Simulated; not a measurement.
# O6NdNbBa2, PBE: a self-consistent calculation at fixed positions

Program: an electronic-structure code (development build), plane waves with its own PAW datasets. The cell is strained, with displaced atoms. It was generated, and needn't be a real material.

## Input

Lengths are in Å, energies in eV and positions fractional. Keys for the starting density, mixing and convergence are left out.

```yaml
crystal:
  lattice:
    - [3.039407, 3.018631, 4.199658]
    - [3.084504, -3.140834, 4.254175]
    - [3.04669, 3.095485, -4.245014]
  atoms:
    - { symbol: O, position: [0.302554, 0.953385, 0.18625] }
    - { symbol: O, position: [0.227954, 0.535897, 0.806655] }
    - { symbol: O, position: [0.723216, 0.016043, 0.806341] }
    - { symbol: O, position: [0.775113, 0.475451, 0.190529] }
    - { symbol: Nd, position: [0.002742, 0.491284, 0.514003] }
    - { symbol: O, position: [0.271914, 0.546284, 0.265652] }
    - { symbol: O, position: [0.71452, 0.456724, 0.72949] }
    - { symbol: Nb, position: [0.503009, 0.475577, 0.976426] }
    - { symbol: Ba, position: [0.756984, 0.975379, 0.228542] }
    - { symbol: Ba, position: [0.229758, 0.037415, 0.757132] }
kpoints:
  mp_grid: { grid: [4, 4, 4], shift: [0.0, 0.0, 0.5] }
magnetization:
  spin_polarized: false
scf:
  occupations: { method: fermi_dirac }
  lower_state_search: "off"
hamiltonian:
  pseudopotentials: { kind: paw }
  xc: pbe
basis:
  ecutwfc: 420
```

## Result

- Free energy: -27199.7787 eV per cell, -2719.9779 eV per atom (its zero depends on the PAW datasets)
- Energy extrapolated to zero smearing: -27199.4602 eV per cell
- Valence electrons: 83
- k-points at the start of the run: 32
- Spin: not polarised

Electrons near each atom are the smooth valence density's integral over a sphere (radii in Å: O 0.95, Nd 1.40, Nb 1.40, Ba 1.40). The spheres may overlap, only waves up to 11 Å⁻¹ are summed, and the values aren't ionic charges.

| Atom | Electrons |
|---|---|
| O 1 | 5.64 |
| O 2 | 5.74 |
| O 3 | 5.68 |
| O 4 | 5.65 |
| Nd 5 | 11.69 |
| O 6 | 5.70 |
| O 7 | 5.77 |
| Nb 8 | 12.12 |
| Ba 9 | 7.37 |
| Ba 10 | 7.37 |

Long-wave Fourier components of the smooth valence density, as its integral over the cell times exp(-iG·r), in electrons:

| h k l | d, Å | Re | Im |
|---|---|---|---|
| 0 1 -1 | 5.019 | -2.78 | 1.75 |
| 1 1 0 | 4.962 | 2.88 | 0.99 |
| 0 0 1 | 4.960 | 7.45 | 2.34 |
| 1 0 0 | 4.934 | -1.52 | 0.17 |
| 0 1 0 | 4.377 | -17.4 | -0.85 |
| 1 0 1 | 4.313 | -17.3 | 0.83 |
| 1 1 -1 | 4.222 | 16.6 | 0.69 |
| 1 -1 1 | 3.079 | 11.4 | 1.36 |
| 1 1 1 | 3.065 | 10.7 | 2.23 |
| 1 2 -1 | 3.059 | -13.0 | 0.09 |
| 0 1 -2 | 3.036 | -10.9 | -0.85 |
| 1 0 -1 | 3.019 | -11.5 | 0.29 |
| 2 1 0 | 2.999 | -12.4 | -0.56 |
| 0 2 -1 | 2.643 | 2.06 | -0.14 |

This state isn't known to be the ground state.
